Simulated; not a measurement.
# Bi2In2Te2S3, a composed functional: a self-consistent calculation at fixed positions

Program: an electronic-structure code (development build), plane waves with its own PAW datasets. The cell is a known structure type with other elements put in, at an estimated volume. It was generated, and needn't be a real material.

## Input

Lengths are in Å, energies in eV and positions fractional. Keys for the starting density, mixing and convergence are left out.

```yaml
crystal:
  lattice:
    - [2.085505, 3.612198, 0.0]
    - [-2.085505, 3.612198, 0.0]
    - [0.0, 0.0, 16.597421]
  atoms:
    - { symbol: Bi, position: [0.0, 0.0, 0.19477] }
    - { symbol: Bi, position: [0.0, 0.0, 0.80523] }
    - { symbol: In, position: [0.33333, 0.33334, 0.60123] }
    - { symbol: In, position: [0.66667, 0.66666, 0.39877] }
    - { symbol: Te, position: [0.33333, 0.33334, 0.9106] }
    - { symbol: Te, position: [0.66667, 0.66666, 0.0894] }
    - { symbol: S, position: [0.33333, 0.33334, 0.29817] }
    - { symbol: S, position: [0.66667, 0.66666, 0.70183] }
    - { symbol: S, position: [0.0, 0.0, 0.5] }
kpoints:
  mp_grid: { grid: [3, 3, 1], shift: [0, 0, 0] }
magnetization:
  spin_polarized: false
scf:
  occupations: { method: fermi_dirac }
hamiltonian:
  pseudopotentials: { kind: paw }
  xc:
    exchange: hjs_pbesol
    correlation: pbesol
    exx: { coeff: 0.178, omega: 0.202 }
basis:
  ecutwfc: 420
```

## Result

The hybrid ran on the mesh above. Its free energy and density were then corrected to a 5×5×1 mesh, by adding the change that a PBEsol run showed between the two meshes.

- Free energy: -52138.7857 eV per cell, -5793.1984 eV per atom (its zero depends on the PAW datasets)
- Valence electrons: 106
- k-points at the start of the run: 3
- Spin: not polarised

Electrons near each atom are the smooth valence density's integral over a sphere (radii in Å: Bi 1.40, In 1.40, Te 1.40, S 1.32). The spheres may overlap, only waves up to 11 Å⁻¹ are summed, and the values aren't ionic charges.

| Atom | Electrons |
|---|---|
| Bi 1 | 12.70 |
| Bi 2 | 12.70 |
| In 3 | 11.21 |
| In 4 | 11.21 |
| Te 5 | 14.09 |
| Te 6 | 14.09 |
| S 7 | 5.21 |
| S 8 | 5.21 |
| S 9 | 5.14 |

Long-wave Fourier components of the smooth valence density, as its integral over the cell times exp(-iG·r), in electrons:

| h k l | d, Å | Re | Im |
|---|---|---|---|
| 0 0 1 | 16.597 | 6.68 | 0.00 |
| 0 0 2 | 8.299 | -4.49 | 0.00 |
| 0 0 3 | 5.532 | -13.9 | 0.00 |
| 0 0 4 | 4.149 | -19.9 | 0.00 |
| 1 1 0 | 3.612 | -0.87 | 0.00 |
| 0 1 0 | 3.612 | -0.87 | 0.00 |
| 1 0 0 | 3.612 | -0.87 | 0.00 |
| 1 1 1 | 3.530 | -11.4 | 0.00 |
| 1 1 -1 | 3.530 | 14.8 | 0.00 |
| 0 1 1 | 3.530 | 14.8 | 0.00 |
| 0 1 -1 | 3.530 | -11.4 | 0.00 |
| 1 0 1 | 3.530 | 14.8 | 0.00 |
| 1 0 -1 | 3.530 | -11.4 | 0.00 |
| 0 0 5 | 3.320 | 4.90 | 0.00 |

This state isn't known to be the ground state.
